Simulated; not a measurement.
# Br2N6C3, r2SCAN: a self-consistent calculation at fixed positions

Program: an electronic-structure code (development build), plane waves with its own PAW datasets. The cell is a known structure type with other elements put in, then strained and with its atoms displaced. It was generated, and needn't be a real material.

## Input

Lengths are in Å, energies in eV and positions fractional. Keys for the starting density, mixing and convergence are left out.

```yaml
crystal:
  lattice:
    - [3.259276, 1.831964, 5.190894]
    - [-3.345314, 1.86512, 5.23377]
    - [-0.014305, -3.810388, 5.254264]
  atoms:
    - { symbol: Br, position: [0.17121, 0.170741, 0.165232] }
    - { symbol: Br, position: [0.828424, 0.831148, 0.808459] }
    - { symbol: "N", position: [0.810457, 0.420241, 0.018772] }
    - { symbol: "N", position: [0.023203, 0.831014, 0.373334] }
    - { symbol: "N", position: [0.402909, 0.003645, 0.831102] }
    - { symbol: "N", position: [0.990425, 0.586202, 0.166176] }
    - { symbol: "N", position: [0.588247, 0.164129, 0.000641] }
    - { symbol: "N", position: [0.176663, 0.978688, 0.582162] }
    - { symbol: C, position: [0.279393, 0.99712, 0.705682] }
    - { symbol: C, position: [0.683925, 0.332723, 0.998167] }
    - { symbol: C, position: [0.988436, 0.70521, 0.321591] }
kpoints:
  mp_grid: { grid: [4, 4, 4], shift: [0.0, 0.5, 0.5] }
magnetization:
  spin_polarized: false
scf:
  occupations: { method: fermi_dirac, width: 0.0333 }
  lower_state_search: "off"
hamiltonian:
  pseudopotentials: { kind: paw }
  xc: r2scan
basis:
  ecutwfc: 500
```

## Result

- Free energy: -8629.5900 eV per cell, -784.5082 eV per atom (its zero depends on the PAW datasets)
- Energy extrapolated to zero smearing: -8629.5762 eV per cell
- Valence electrons: 56
- k-points at the start of the run: 32
- Spin: not polarised

Electrons near each atom are the smooth valence density's integral over a sphere (radii in Å: Br 1.40, N 1.02, C 1.06). The spheres may overlap, only waves up to 11 Å⁻¹ are summed, and the values aren't ionic charges.

| Atom | Electrons |
|---|---|
| Br 1 | 5.79 |
| Br 2 | 5.78 |
| N 3 | 5.03 |
| N 4 | 5.32 |
| N 5 | 4.77 |
| N 6 | 4.56 |
| N 7 | 4.64 |
| N 8 | 4.91 |
| C 9 | 4.36 |
| C 10 | 4.42 |
| C 11 | 4.74 |

Long-wave Fourier components of the smooth valence density, as its integral over the cell times exp(-iG·r), in electrons:

| h k l | d, Å | Re | Im |
|---|---|---|---|
| 0 1 0 | 5.388 | 11.1 | 1.10 |
| 0 0 1 | 5.347 | 11.5 | -0.89 |
| 1 0 0 | 5.308 | 11.1 | -0.38 |
| 1 1 1 | 5.226 | -0.09 | -0.99 |
| 0 1 1 | 4.640 | -6.93 | -0.49 |
| 1 0 1 | 4.617 | -6.61 | -0.36 |
| 1 1 0 | 4.556 | -5.16 | -0.87 |
| 1 -1 0 | 3.302 | -5.37 | -21.2 |
| 0 1 -1 | 3.290 | -6.20 | -19.3 |
| 1 0 -1 | 3.261 | -6.73 | 19.4 |
| 1 1 2 | 3.244 | -0.31 | -1.04 |
| 1 2 1 | 3.240 | 0.71 | 1.00 |
| 2 1 1 | 3.198 | 1.03 | -0.23 |
| 1 -1 1 | 2.816 | -8.99 | -0.50 |

This state isn't known to be the ground state.
